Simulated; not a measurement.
# Sc6Sb2Fe, a composed functional: a self-consistent calculation at fixed positions

Program: an electronic-structure code (development build), plane waves with its own PAW datasets. The cell is strained, with displaced atoms. It was generated, and needn't be a real material.

## Input

Lengths are in Å, energies in eV and positions fractional. Keys for the starting density, mixing and convergence are left out.

```yaml
crystal:
  lattice:
    - [3.959848, 6.618102, -0.07852]
    - [-3.998043, 6.640154, -0.10729]
    - [0.014929, -0.055668, 4.077622]
  atoms:
    - { symbol: Sc, position: [0.243147, 0.775685, 0.956172] }
    - { symbol: Sc, position: [0.756742, 0.029943, 0.032265] }
    - { symbol: Sc, position: [0.015591, 0.242219, 0.988047] }
    - { symbol: Sb, position: [0.345498, 0.331568, 0.021861] }
    - { symbol: Sb, position: [0.688913, 0.669957, 0.990643] }
    - { symbol: Sc, position: [0.607202, 0.380788, 0.532089] }
    - { symbol: Sc, position: [0.365183, 0.000508, 0.539752] }
    - { symbol: Sc, position: [0.982181, 0.616621, 0.552944] }
    - { symbol: Fe, position: [0.013165, 0.992844, 0.491276] }
kpoints:
  mp_grid: { grid: [2, 2, 3], shift: [0, 0, 0] }
magnetization:
  spin_polarized: false
scf:
  occupations: { method: fermi_dirac, width: 0.1067 }
hamiltonian:
  pseudopotentials: { kind: paw }
  xc:
    exchange: hjs_pbesol
    correlation: pbesol
    exx: { coeff: 0.296, omega: 0.183 }
basis:
  ecutwfc: 420
```

## Result

The hybrid ran on the mesh above. Its free energy and density were then corrected to a 3×3×5 mesh, by adding the change that a PBEsol run showed between the two meshes.

- Free energy: -30056.1968 eV per cell, -3339.5774 eV per atom (its zero depends on the PAW datasets)
- Valence electrons: 112
- k-points at the start of the run: 8
- Spin: not polarised

Electrons near each atom are the smooth valence density's integral over a sphere (radii in Å: Sc 1.40, Sb 1.40, Fe 1.40). The spheres may overlap, only waves up to 11 Å⁻¹ are summed, and the values aren't ionic charges.

| Atom | Electrons |
|---|---|
| Sc 1 | 9.44 |
| Sc 2 | 9.43 |
| Sc 3 | 9.42 |
| Sb 4 | 13.28 |
| Sb 5 | 13.27 |
| Sc 6 | 9.30 |
| Sc 7 | 9.35 |
| Sc 8 | 9.31 |
| Fe 9 | 15.69 |

Long-wave Fourier components of the smooth valence density, as its integral over the cell times exp(-iG·r), in electrons:

| h k l | d, Å | Re | Im |
|---|---|---|---|
| 0 1 0 | 6.839 | 9.02 | -1.35 |
| 1 0 0 | 6.806 | 8.56 | -0.95 |
| 1 1 0 | 6.627 | 7.39 | -1.20 |
| 0 0 1 | 4.076 | 8.93 | 5.62 |
| 1 -1 0 | 3.979 | 18.3 | -9.43 |
| 1 2 0 | 3.872 | 23.5 | -6.76 |
| 2 1 0 | 3.854 | 11.1 | -3.93 |
| 0 1 -1 | 3.533 | -6.97 | 0.49 |
| 1 1 -1 | 3.516 | -15.9 | 1.75 |
| 1 0 -1 | 3.510 | -12.8 | 1.17 |
| 1 0 1 | 3.485 | -9.20 | 2.09 |
| 0 1 1 | 3.470 | -14.6 | -4.14 |
| 1 1 1 | 3.430 | -8.46 | 0.63 |
| 0 2 0 | 3.420 | 2.82 | 0.19 |

This state isn't known to be the ground state.
